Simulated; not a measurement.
# Ag2Ga2S4, HSE06: a self-consistent calculation at fixed positions

Program: an electronic-structure code (development build), plane waves with its own PAW datasets. The cell is a known structure type with other elements put in, at an estimated volume. It was generated, and needn't be a real material.

## Input

Lengths are in Å, energies in eV and positions fractional. Keys for the starting density, mixing and convergence are left out.

```yaml
crystal:
  lattice:
    - [0.0, 5.708045, 0.0]
    - [5.708045, 0.0, 0.0]
    - [2.854023, 2.854023, -5.183546]
  atoms:
    - { symbol: Ag, position: [0.0, 0.0, 0.0] }
    - { symbol: Ag, position: [0.75, 0.25, 0.5] }
    - { symbol: Ga, position: [0.5, 0.5, 0.0] }
    - { symbol: Ga, position: [0.25, 0.75, 0.5] }
    - { symbol: S, position: [0.375, 0.4133, 0.75] }
    - { symbol: S, position: [0.5867, 0.125, 0.25] }
    - { symbol: S, position: [0.875, 0.8367, 0.75] }
    - { symbol: S, position: [0.1633, 0.625, 0.25] }
kpoints:
  mp_grid: { grid: [2, 2, 2], shift: [0, 0, 0] }
magnetization:
  spin_polarized: false
scf:
  occupations: { method: gaussian, width: 0.1212 }
hamiltonian:
  pseudopotentials: { kind: paw }
  xc: hse06
basis:
  ecutwfc: 420
```

## Result

The hybrid ran on the mesh above. Its free energy and density were then corrected to a 4×4×4 mesh, by adding the change that a PBE run showed between the two meshes.

- Free energy: -26369.7212 eV per cell, -3296.2151 eV per atom (its zero depends on the PAW datasets)
- Valence electrons: 88
- k-points at the start of the run: 4
- Spin: not polarised

Electrons near each atom are the smooth valence density's integral over a sphere (radii in Å: Ag 1.40, Ga 1.40, S 1.32). The spheres may overlap, only waves up to 11 Å⁻¹ are summed, and the values aren't ionic charges.

| Atom | Electrons |
|---|---|
| Ag 1 | 18.08 |
| Ag 2 | 18.08 |
| Ga 3 | 12.32 |
| Ga 4 | 12.32 |
| S 5 | 5.47 |
| S 6 | 5.47 |
| S 7 | 5.47 |
| S 8 | 5.47 |

Long-wave Fourier components of the smooth valence density, as its integral over the cell times exp(-iG·r), in electrons:

| h k l | d, Å | Re | Im |
|---|---|---|---|
| 0 1 0 | 5.000 | 3.67 | -3.67 |
| 1 0 0 | 5.000 | 3.67 | 3.67 |
| 0 1 1 | 5.000 | 3.67 | 3.67 |
| 1 0 1 | 5.000 | 3.67 | -3.67 |
| 1 1 0 | 3.185 | 44.9 | 11.3 |
| 1 1 2 | 3.185 | 44.9 | -11.3 |
| 1 -1 1 | 3.185 | 44.9 | 11.3 |
| 1 -1 -1 | 3.185 | 44.9 | -11.3 |
| 0 1 -1 | 2.956 | 4.56 | 4.56 |
| 1 0 -1 | 2.956 | 4.56 | -4.56 |
| 0 1 2 | 2.956 | 4.56 | -4.56 |
| 1 0 2 | 2.956 | 4.56 | 4.56 |
| 0 2 1 | 2.854 | 33.0 | 0.00 |
| 2 0 1 | 2.854 | 33.0 | 0.00 |

This state isn't known to be the ground state.
